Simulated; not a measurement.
# O6VSr2Mn, r2SCAN: a self-consistent calculation at fixed positions

Program: an electronic-structure code (development build), plane waves with its own PAW datasets. The cell is a known structure type with other elements put in, at an estimated volume. It was generated, and needn't be a real material.

## Input

Lengths are in Å, energies in eV and positions fractional. Keys for the starting density, mixing and convergence are left out.

```yaml
crystal:
  lattice:
    - [0.0, 3.903719, 3.903719]
    - [3.903719, 0.0, 3.903719]
    - [3.903719, 3.903719, 0.0]
  atoms:
    - { symbol: O, position: [0.75, 0.25, 0.25] }
    - { symbol: O, position: [0.25, 0.75, 0.25] }
    - { symbol: O, position: [0.25, 0.75, 0.75] }
    - { symbol: O, position: [0.75, 0.25, 0.75] }
    - { symbol: O, position: [0.25, 0.25, 0.75] }
    - { symbol: O, position: [0.75, 0.75, 0.25] }
    - { symbol: V, position: [0.5, 0.5, 0.5], spin: 2.0 }
    - { symbol: Sr, position: [0.25, 0.25, 0.25] }
    - { symbol: Sr, position: [0.75, 0.75, 0.75] }
    - { symbol: Mn, position: [0.0, 0.0, 0.0], spin: -4.5 }
kpoints:
  mp_grid: { grid: [4, 4, 4], shift: [0.0, 0.0, 0.0] }
magnetization:
  spin_polarized: true
scf:
  occupations: { method: fermi_dirac, width: 0.0409 }
hamiltonian:
  pseudopotentials: { kind: paw }
  xc: r2scan
basis:
  ecutwfc: 500
```

## Result

- Free energy: -17355.1612 eV per cell, -1735.5161 eV per atom (its zero depends on the PAW datasets)
- Energy extrapolated to zero smearing: -17355.1547 eV per cell
- Valence electrons: 84
- k-points at the start of the run: 8
- Spin: collinear
- Total spin moment of the cell: about -2.3 μB

Electrons near each atom are the smooth valence density's integral over a sphere (radii in Å: O 0.95, V 1.40, Sr 1.40, Mn 1.40). The spheres may overlap, only waves up to 11 Å⁻¹ are summed, and the values aren't ionic charges. The spin moments are the program's own, from other spheres that don't overlap.

| Atom | Electrons | Spin moment, μB |
|---|---|---|
| O 1 | 5.72 | -0.04 |
| O 2 | 5.72 | -0.04 |
| O 3 | 5.72 | -0.04 |
| O 4 | 5.72 | -0.04 |
| O 5 | 5.72 | -0.04 |
| O 6 | 5.72 | -0.04 |
| V 7 | 13.10 | 0.58 |
| Sr 8 | 8.03 | 0.00 |
| Sr 9 | 8.03 | 0.00 |
| Mn 10 | 15.30 | -2.52 |

Long-wave Fourier components of the smooth valence density, as its integral over the cell times exp(-iG·r), in electrons:

| h k l | d, Å | Re | Im |
|---|---|---|---|
| 1 1 1 | 4.508 | 2.08 | 0.00 |
| 0 1 0 | 4.508 | 2.08 | 0.00 |
| 1 0 0 | 4.508 | 2.08 | 0.00 |
| 0 0 1 | 4.508 | 2.08 | 0.00 |
| 0 1 1 | 3.904 | 19.3 | 0.00 |
| 1 0 1 | 3.904 | 19.3 | 0.00 |
| 1 1 0 | 3.904 | 19.3 | 0.00 |
| 1 1 2 | 2.760 | 17.1 | 0.00 |
| 1 2 1 | 2.760 | 17.1 | 0.00 |
| 1 -1 0 | 2.760 | 17.1 | 0.00 |
| 2 1 1 | 2.760 | 17.1 | 0.00 |
| 0 1 -1 | 2.760 | 17.1 | 0.00 |
| 1 0 -1 | 2.760 | 17.1 | 0.00 |
| 0 2 1 | 2.354 | 1.95 | 0.00 |

This state isn't known to be the ground state.
